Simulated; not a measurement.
# Hg2Ni2Y, PBE: a self-consistent calculation at fixed positions

Program: an electronic-structure code (development build), plane waves with its own PAW datasets. The cell is a known structure type with other elements put in, then strained and with its atoms displaced. It was generated, and needn't be a real material.

## Input

Lengths are in Å, energies in eV and positions fractional. Keys for the starting density, mixing and convergence are left out.

```yaml
crystal:
  lattice:
    - [-0.002975, 4.102455, -0.01011]
    - [4.13736, -0.002975, -0.002245]
    - [2.069891, 2.061895, -4.992223]
  atoms:
    - { symbol: Hg, position: [0.369898, 0.361239, 0.252856] }
    - { symbol: Hg, position: [0.626389, 0.618979, 0.756134] }
    - { symbol: Ni, position: [0.747652, 0.260101, 0.494559] }
    - { symbol: Ni, position: [0.251337, 0.742984, 0.506884] }
    - { symbol: "Y", position: [0.012682, 0.004867, 0.991218] }
kpoints:
  mp_grid: { grid: [5, 5, 4], shift: [0.5, 0.0, 0.0] }
magnetization:
  spin_polarized: false
scf:
  occupations: { method: fermi_dirac }
  lower_state_search: "off"
hamiltonian:
  pseudopotentials: { kind: paw }
  xc: pbe
basis:
  ecutwfc: 420
```

## Result

- Free energy: -43154.0538 eV per cell, -8630.8108 eV per atom (its zero depends on the PAW datasets)
- Energy extrapolated to zero smearing: -43153.9967 eV per cell
- Valence electrons: 87
- k-points at the start of the run: 51
- Spin: not polarised

Electrons near each atom are the smooth valence density's integral over a sphere (radii in Å: Hg 1.40, Ni 1.38, Y 1.40). The spheres may overlap, only waves up to 11 Å⁻¹ are summed, and the values aren't ionic charges.

| Atom | Electrons |
|---|---|
| Hg 1 | 19.16 |
| Hg 2 | 19.16 |
| Ni 3 | 17.98 |
| Ni 4 | 17.98 |
| Y 5 | 8.89 |

Long-wave Fourier components of the smooth valence density, as its integral over the cell times exp(-iG·r), in electrons:

| h k l | d, Å | Re | Im |
|---|---|---|---|
| 0 0 1 | 4.986 | -23.9 | 0.58 |
| 0 1 1 | 3.823 | -14.5 | -0.58 |
| 0 1 0 | 3.820 | -15.3 | -1.46 |
| 1 0 1 | 3.800 | -13.3 | 0.19 |
| 1 0 0 | 3.787 | -14.1 | -0.77 |
| 1 -1 0 | 2.915 | 2.45 | -1.82 |
| 1 1 1 | 2.911 | 2.34 | 1.13 |
| 0 1 2 | 2.593 | 19.5 | 0.42 |
| 0 1 -1 | 2.590 | 22.1 | 1.02 |
| 1 0 2 | 2.589 | 16.7 | -0.51 |
| 1 0 -1 | 2.576 | 18.9 | 0.03 |
| 1 -1 1 | 2.520 | 28.9 | 0.22 |
| 1 1 2 | 2.519 | 30.3 | -0.37 |
| 1 -1 -1 | 2.514 | 29.1 | 0.00 |

This state isn't known to be the ground state.
